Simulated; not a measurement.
# Ge2I6Pt, r2SCAN: a self-consistent calculation at fixed positions

Program: an electronic-structure code (development build), plane waves with its own PAW datasets. The cell is a known structure type with other elements put in, then strained and with its atoms displaced. It was generated, and needn't be a real material.

## Input

Lengths are in Å, energies in eV and positions fractional. Keys for the starting density, mixing and convergence are left out.

```yaml
crystal:
  lattice:
    - [-0.000325, 5.29465, 5.235057]
    - [5.284712, -0.029952, 5.264684]
    - [5.279779, 5.319344, -0.025019]
  atoms:
    - { symbol: Ge, position: [0.258593, 0.238563, 0.269976] }
    - { symbol: Ge, position: [0.751164, 0.757408, 0.758467] }
    - { symbol: I, position: [0.259799, 0.238463, 0.750245] }
    - { symbol: I, position: [0.762263, 0.774114, 0.258897] }
    - { symbol: I, position: [0.738543, 0.273999, 0.233396] }
    - { symbol: I, position: [0.218027, 0.779546, 0.755912] }
    - { symbol: I, position: [0.257743, 0.743044, 0.294483] }
    - { symbol: I, position: [0.759737, 0.250719, 0.771495] }
    - { symbol: Pt, position: [0.000884, 0.011452, 0.974545] }
kpoints:
  mp_grid: { grid: [3, 3, 3], shift: [0.5, 0.0, 0.0] }
magnetization:
  spin_polarized: false
scf:
  occupations: { method: fermi_dirac, width: 0.0191 }
  lower_state_search: "off"
hamiltonian:
  pseudopotentials: { kind: paw }
  xc: r2scan
basis:
  ecutwfc: 500
```

## Result

- Free energy: -66306.4830 eV per cell, -7367.3870 eV per atom (its zero depends on the PAW datasets)
- Energy extrapolated to zero smearing: -66306.4769 eV per cell
- Valence electrons: 148
- k-points at the start of the run: 14
- Spin: not polarised

Electrons near each atom are the smooth valence density's integral over a sphere (radii in Å: Ge 1.40, I 1.40, Pt 1.40). The spheres may overlap, only waves up to 11 Å⁻¹ are summed, and the values aren't ionic charges.

| Atom | Electrons |
|---|---|
| Ge 1 | 12.15 |
| Ge 2 | 12.15 |
| I 3 | 15.12 |
| I 4 | 15.12 |
| I 5 | 15.07 |
| I 6 | 15.21 |
| I 7 | 15.05 |
| I 8 | 15.25 |
| Pt 9 | 17.45 |

Long-wave Fourier components of the smooth valence density, as its integral over the cell times exp(-iG·r), in electrons:

| h k l | d, Å | Re | Im |
|---|---|---|---|
| 0 1 0 | 6.132 | 20.2 | -1.32 |
| 0 0 1 | 6.124 | 13.8 | 3.02 |
| 1 0 0 | 6.086 | 17.4 | 0.15 |
| 1 1 1 | 6.086 | 19.4 | 0.92 |
| 1 0 1 | 5.322 | 19.7 | 14.5 |
| 0 1 1 | 5.282 | 18.8 | -0.22 |
| 1 1 0 | 5.262 | 19.5 | 0.40 |
| 0 1 -1 | 3.761 | 9.69 | -10.7 |
| 1 -1 0 | 3.751 | 10.9 | -6.15 |
| 1 1 2 | 3.747 | 11.1 | 4.58 |
| 1 2 1 | 3.730 | 10.8 | 0.90 |
| 1 0 -1 | 3.726 | 9.73 | 1.24 |
| 2 1 1 | 3.723 | 11.3 | 13.1 |
| 1 -1 1 | 3.214 | 12.6 | 2.38 |

This state isn't known to be the ground state.
